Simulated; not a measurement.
# Pb4I4Se4, r2SCAN with spin-orbit coupling: a self-consistent calculation at fixed positions

Program: an electronic-structure code (development build), plane waves with its own PAW datasets. The cell is a known structure type with other elements put in, at an estimated volume. It was generated, and needn't be a real material.

## Input

Lengths are in Å, energies in eV and positions fractional. Keys for the starting density, mixing and convergence are left out.

```yaml
crystal:
  lattice:
    - [8.761317, 0.0, 0.0]
    - [0.0, 4.251859, 0.0]
    - [0.0, 0.0, 10.652565]
  atoms:
    - { symbol: Pb, position: [0.87147, 0.25, 0.37255] }
    - { symbol: Pb, position: [0.62853, 0.75, 0.87255] }
    - { symbol: Pb, position: [0.37147, 0.25, 0.12745] }
    - { symbol: Pb, position: [0.12853, 0.75, 0.62745] }
    - { symbol: I, position: [0.01489, 0.75, 0.17185] }
    - { symbol: I, position: [0.48511, 0.25, 0.67185] }
    - { symbol: I, position: [0.51489, 0.75, 0.32815] }
    - { symbol: I, position: [0.98511, 0.25, 0.82815] }
    - { symbol: Se, position: [0.1694, 0.25, 0.4485] }
    - { symbol: Se, position: [0.3306, 0.75, 0.9485] }
    - { symbol: Se, position: [0.6694, 0.25, 0.0515] }
    - { symbol: Se, position: [0.8306, 0.75, 0.5515] }
kpoints:
  mp_grid: { grid: [2, 4, 2], shift: [0.5, 0.5, 0.5] }
magnetization:
  noncollinear: true
  spin_orbit: true
scf:
  occupations: { method: fermi_dirac }
hamiltonian:
  pseudopotentials: { kind: paw_fr }
  xc: r2scan
basis:
  ecutwfc: 500
```

## Result

- Free energy: -99516.5523 eV per cell, -8293.0460 eV per atom (its zero depends on the PAW datasets)
- Energy extrapolated to zero smearing: -99516.3477 eV per cell
- Valence electrons: 188
- k-points at the start of the run: 2
- Spin: spinor wavefunctions, with every site's spin moment under 0.01 μB

Electrons near each atom are the smooth valence density's integral over a sphere (radii in Å: Pb 1.40, I 1.40, Se 1.40). The spheres may overlap, only waves up to 11 Å⁻¹ are summed, and the values aren't ionic charges.

| Atom | Electrons |
|---|---|
| Pb 1 | 11.90 |
| Pb 2 | 11.90 |
| Pb 3 | 11.90 |
| Pb 4 | 11.90 |
| I 5 | 15.03 |
| I 6 | 15.03 |
| I 7 | 15.03 |
| I 8 | 15.03 |
| Se 9 | 14.92 |
| Se 10 | 14.92 |
| Se 11 | 14.92 |
| Se 12 | 14.92 |

Long-wave Fourier components of the smooth valence density, as its integral over the cell times exp(-iG·r), in electrons:

| h k l | d, Å | Re | Im |
|---|---|---|---|
| 1 0 1 | 6.767 | -21.7 | 0.00 |
| 1 0 -1 | 6.767 | -21.7 | 0.00 |
| 0 0 2 | 5.326 | 11.8 | 0.00 |
| 1 0 2 | 4.551 | -5.44 | 0.00 |
| 1 0 -2 | 4.551 | 5.44 | 0.00 |
| 2 0 0 | 4.381 | 21.6 | 0.00 |
| 2 0 1 | 4.051 | 5.44 | 0.00 |
| 2 0 -1 | 4.051 | -5.44 | 0.00 |
| 0 1 1 | 3.949 | 0.51 | 0.00 |
| 0 1 -1 | 3.949 | -0.51 | 0.00 |
| 1 1 1 | 3.600 | 24.4 | 0.00 |
| 1 1 -1 | 3.600 | 24.4 | 0.00 |
| 1 -1 1 | 3.600 | -24.4 | 0.00 |
| 1 -1 -1 | 3.600 | -24.4 | 0.00 |

This state isn't known to be the ground state.
